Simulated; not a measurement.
# Sr2Cu2Br2, r2SCAN: a self-consistent calculation at fixed positions

Program: an electronic-structure code (development build), plane waves with its own PAW datasets. The cell is a known structure type with other elements put in, at an estimated volume. It was generated, and needn't be a real material.

## Input

Lengths are in Å, energies in eV and positions fractional. Keys for the starting density, mixing and convergence are left out.

```yaml
crystal:
  lattice:
    - [4.381715, 0.0, 0.0]
    - [0.0, 4.381715, 0.0]
    - [0.0, 0.0, 7.508863]
  atoms:
    - { symbol: Sr, position: [0.0, 0.5, 0.155] }
    - { symbol: Sr, position: [0.5, 0.0, 0.845] }
    - { symbol: Cu, position: [0.0, 0.0, 0.0] }
    - { symbol: Cu, position: [0.5, 0.5, 0.0] }
    - { symbol: Br, position: [0.0, 0.5, 0.68] }
    - { symbol: Br, position: [0.5, 0.0, 0.32] }
kpoints:
  mp_grid: { grid: [4, 4, 3], shift: [0.5, 0.5, 0.0] }
magnetization:
  spin_polarized: false
scf:
  occupations: { method: fermi_dirac, width: 0.0195 }
  lower_state_search: "off"
hamiltonian:
  pseudopotentials: { kind: paw }
  xc: r2scan
basis:
  ecutwfc: 500
```

## Result

- Free energy: -25958.5163 eV per cell, -4326.4194 eV per atom (its zero depends on the PAW datasets)
- Energy extrapolated to zero smearing: -25958.5163 eV per cell
- Valence electrons: 72
- k-points at the start of the run: 6
- Spin: not polarised

Electrons near each atom are the smooth valence density's integral over a sphere (radii in Å: Sr 1.40, Cu 1.40, Br 1.40). The spheres may overlap, only waves up to 11 Å⁻¹ are summed, and the values aren't ionic charges.

| Atom | Electrons |
|---|---|
| Sr 1 | 8.38 |
| Sr 2 | 8.38 |
| Cu 3 | 18.86 |
| Cu 4 | 18.86 |
| Br 5 | 6.12 |
| Br 6 | 6.12 |

Long-wave Fourier components of the smooth valence density, as its integral over the cell times exp(-iG·r), in electrons:

| h k l | d, Å | Re | Im |
|---|---|---|---|
| 0 0 1 | 7.509 | 40.7 | 0.00 |
| 0 1 1 | 3.784 | 0.00 | 2.28 |
| 0 1 -1 | 3.784 | 0.00 | -2.28 |
| 1 0 1 | 3.784 | 0.00 | -2.28 |
| 1 0 -1 | 3.784 | 0.00 | 2.28 |
| 0 0 2 | 3.754 | 22.7 | 0.00 |
| 1 1 0 | 3.098 | 14.1 | 0.00 |
| 1 -1 0 | 3.098 | 14.1 | 0.00 |
| 1 1 1 | 2.864 | 25.9 | 0.00 |
| 1 1 -1 | 2.864 | 25.9 | 0.00 |
| 1 -1 1 | 2.864 | 25.9 | 0.00 |
| 1 -1 -1 | 2.864 | 25.9 | 0.00 |
| 0 1 2 | 2.851 | 0.00 | 12.2 |
| 0 1 -2 | 2.851 | 0.00 | -12.2 |

This state isn't known to be the ground state.
